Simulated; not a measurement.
# Zn4, a composed functional: a self-consistent calculation at fixed positions

Program: an electronic-structure code (development build), plane waves with its own PAW datasets. The cell is a known structure type with other elements put in, at an estimated volume. It was generated, and needn't be a real material.

## Input

Lengths are in Å, energies in eV and positions fractional. Keys for the starting density, mixing and convergence are left out.

```yaml
crystal:
  lattice:
    - [1.390209, 2.407911, 0.0]
    - [-1.390209, 2.407911, 0.0]
    - [0.0, 0.0, 9.003944]
  atoms:
    - { symbol: Zn, position: [0.0, 0.0, 0.0] }
    - { symbol: Zn, position: [0.0, 0.0, 0.5] }
    - { symbol: Zn, position: [0.33333, 0.33334, 0.75] }
    - { symbol: Zn, position: [0.66666, 0.66667, 0.25] }
kpoints:
  mp_grid: { grid: [5, 5, 1], shift: [0, 0, 0] }
magnetization:
  spin_polarized: false
scf:
  occupations: { method: fermi_dirac, width: 0.0242 }
hamiltonian:
  pseudopotentials: { kind: paw }
  xc:
    exchange: pbe
    correlation: pbe
    exx: { coeff: 0.273, omega: 0.216 }
basis:
  ecutwfc: 420
```

## Result

The hybrid ran on the mesh above. Its free energy and density were then corrected to a 7×7×2 mesh, by adding the change that a PBE run showed between the two meshes.

- Free energy: -13275.6075 eV per cell, -3318.9019 eV per atom (its zero depends on the PAW datasets)
- Valence electrons: 48
- k-points at the start of the run: 5
- Spin: not polarised

Electrons near each atom are the smooth valence density's integral over a sphere (radii in Å: Zn 1.40). The spheres may overlap, only waves up to 11 Å⁻¹ are summed, and the values aren't ionic charges.

| Atom | Electrons |
|---|---|
| Zn 1 | 11.26 |
| Zn 2 | 11.26 |
| Zn 3 | 11.23 |
| Zn 4 | 11.23 |

Long-wave Fourier components of the smooth valence density, as its integral over the cell times exp(-iG·r), in electrons:

| h k l | d, Å | Re | Im |
|---|---|---|---|
| 0 1 0 | 2.408 | 7.37 | 0.00 |
| 1 0 0 | 2.408 | 7.37 | 0.00 |
| 1 1 0 | 2.408 | 7.37 | 0.00 |
| 0 1 1 | 2.326 | 12.4 | 0.00 |
| 0 1 -1 | 2.326 | -12.4 | 0.00 |
| 1 0 1 | 2.326 | 12.4 | 0.00 |
| 1 0 -1 | 2.326 | -12.4 | 0.00 |
| 1 1 1 | 2.326 | -12.4 | 0.00 |
| 1 1 -1 | 2.326 | 12.4 | 0.00 |
| 0 0 4 | 2.251 | 28.1 | 0.00 |
| 0 1 2 | 2.123 | 20.1 | 0.00 |
| 0 1 -2 | 2.123 | 20.1 | 0.00 |
| 1 0 2 | 2.123 | 20.1 | 0.00 |
| 1 0 -2 | 2.123 | 20.1 | 0.00 |

This state isn't known to be the ground state.
